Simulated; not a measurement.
# Ca3NP, PBE: a self-consistent calculation at fixed positions

Program: an electronic-structure code (development build), plane waves with its own PAW datasets. The cell matches entry 1527232 of the Crystallography Open Database, at 0.992 times its volume per atom.

## Input

Lengths are in Å, energies in eV and positions fractional. Keys for the starting density, mixing and convergence are left out.

```yaml
crystal:
  lattice:
    - [4.716933, 0.0, 0.0]
    - [0.0, 4.716933, 0.0]
    - [0.0, 0.0, 4.716933]
  atoms:
    - { symbol: Ca, position: [0.0, 0.5, 0.5] }
    - { symbol: Ca, position: [0.5, 0.0, 0.5] }
    - { symbol: Ca, position: [0.5, 0.5, 0.0] }
    - { symbol: "N", position: [0.5, 0.5, 0.5] }
    - { symbol: P, position: [0.0, 0.0, 0.0] }
kpoints:
  mp_grid: { grid: [4, 4, 4], shift: [0.5, 0.5, 0.5] }
magnetization:
  spin_polarized: false
scf:
  occupations: { method: fermi_dirac }
  lower_state_search: "off"
hamiltonian:
  pseudopotentials: { kind: paw }
  xc: pbe
basis:
  ecutwfc: 420
```

## Result

- Free energy: -6595.4265 eV per cell, -1319.0853 eV per atom (its zero depends on the PAW datasets)
- Energy extrapolated to zero smearing: -6595.4265 eV per cell
- Valence electrons: 40
- k-points at the start of the run: 4
- Spin: not polarised

Electrons near each atom are the smooth valence density's integral over a sphere (radii in Å: Ca 1.40, N 1.02, P 1.39). The spheres may overlap, only waves up to 11 Å⁻¹ are summed, and the values aren't ionic charges.

| Atom | Electrons |
|---|---|
| Ca 1 | 8.59 |
| Ca 2 | 8.59 |
| Ca 3 | 8.59 |
| N 4 | 4.84 |
| P 5 | 4.29 |

Long-wave Fourier components of the smooth valence density, as its integral over the cell times exp(-iG·r), in electrons:

| h k l | d, Å | Re | Im |
|---|---|---|---|
| 0 0 1 | 4.717 | -8.63 | 0.00 |
| 0 1 0 | 4.717 | -8.63 | 0.00 |
| 1 0 0 | 4.717 | -8.63 | 0.00 |
| 0 1 1 | 3.335 | 0.11 | 0.00 |
| 0 1 -1 | 3.335 | 0.11 | 0.00 |
| 1 0 1 | 3.335 | 0.11 | 0.00 |
| 1 0 -1 | 3.335 | 0.11 | 0.00 |
| 1 1 0 | 3.335 | 0.11 | 0.00 |
| 1 -1 0 | 3.335 | 0.11 | 0.00 |
| 1 1 1 | 2.723 | 13.7 | 0.00 |
| 1 1 -1 | 2.723 | 13.7 | 0.00 |
| 1 -1 1 | 2.723 | 13.7 | 0.00 |
| 1 -1 -1 | 2.723 | 13.7 | 0.00 |
| 0 0 2 | 2.358 | 16.9 | 0.00 |

This state isn't known to be the ground state.
